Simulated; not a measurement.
# Au2Sn8Ni2, PBE: a self-consistent calculation at fixed positions

Program: an electronic-structure code (development build), plane waves with its own PAW datasets. The cell is a known structure type with other elements put in, then strained and with its atoms displaced. It was generated, and needn't be a real material.

## Input

Lengths are in Å, energies in eV and positions fractional. Keys for the starting density, mixing and convergence are left out.

```yaml
crystal:
  lattice:
    - [4.367024, -0.007853, -0.166089]
    - [-0.013544, 7.782806, 0.173817]
    - [-0.786778, 0.189572, 8.031017]
  atoms:
    - { symbol: Au, position: [0.463226, 0.998312, 0.009375] }
    - { symbol: Au, position: [0.496781, 0.514452, 0.99242] }
    - { symbol: Sn, position: [0.070818, 0.209624, 0.676132] }
    - { symbol: Sn, position: [0.925146, 0.718551, 0.388337] }
    - { symbol: Sn, position: [0.361807, 0.993212, 0.697079] }
    - { symbol: Sn, position: [0.63679, 0.477044, 0.333033] }
    - { symbol: Sn, position: [0.58392, 0.989272, 0.350156] }
    - { symbol: Sn, position: [0.393174, 0.473993, 0.688427] }
    - { symbol: Ni, position: [0.042745, 0.284719, 0.300199] }
    - { symbol: Ni, position: [0.005155, 0.741208, 0.653289] }
    - { symbol: Sn, position: [0.103983, 0.233444, 0.050091] }
    - { symbol: Sn, position: [0.83651, 0.747164, 0.928236] }
kpoints:
  mp_grid: { grid: [4, 3, 3], shift: [0.0, 0.5, 0.0] }
magnetization:
  spin_polarized: false
scf:
  occupations: { method: fermi_dirac }
  lower_state_search: "off"
hamiltonian:
  pseudopotentials: { kind: paw }
  xc: pbe
basis:
  ecutwfc: 420
```

## Result

- Free energy: -86159.6831 eV per cell, -7179.9736 eV per atom (its zero depends on the PAW datasets)
- Energy extrapolated to zero smearing: -86159.5887 eV per cell
- Valence electrons: 186
- k-points at the start of the run: 19
- Spin: not polarised

Electrons near each atom are the smooth valence density's integral over a sphere (radii in Å: Au 1.40, Sn 1.40, Ni 1.38). The spheres may overlap, only waves up to 11 Å⁻¹ are summed, and the values aren't ionic charges.

| Atom | Electrons |
|---|---|
| Au 1 | 18.09 |
| Au 2 | 18.11 |
| Sn 3 | 12.88 |
| Sn 4 | 12.86 |
| Sn 5 | 12.89 |
| Sn 6 | 12.58 |
| Sn 7 | 12.25 |
| Sn 8 | 12.46 |
| Ni 9 | 17.85 |
| Ni 10 | 18.01 |
| Sn 11 | 12.59 |
| Sn 12 | 12.41 |

Long-wave Fourier components of the smooth valence density, as its integral over the cell times exp(-iG·r), in electrons:

| h k l | d, Å | Re | Im |
|---|---|---|---|
| 0 0 1 | 7.989 | 5.33 | 4.84 |
| 0 1 0 | 7.777 | -2.56 | -0.09 |
| 0 1 1 | 5.704 | -17.1 | -0.54 |
| 0 1 -1 | 5.449 | 22.1 | -11.5 |
| 1 0 0 | 4.330 | 3.03 | -6.82 |
| 1 0 -1 | 4.043 | -48.2 | -3.60 |
| 0 0 2 | 3.995 | -2.43 | 3.08 |
| 0 2 0 | 3.888 | 0.27 | -0.40 |
| 1 1 0 | 3.786 | -29.0 | -10.4 |
| 1 -1 0 | 3.780 | 22.3 | -6.69 |
| 0 1 2 | 3.621 | -4.39 | 7.60 |
| 1 -1 -1 | 3.619 | -7.13 | 1.09 |
| 1 0 1 | 3.608 | -5.73 | -3.27 |
| 0 2 1 | 3.561 | 24.4 | -4.60 |

This state isn't known to be the ground state.
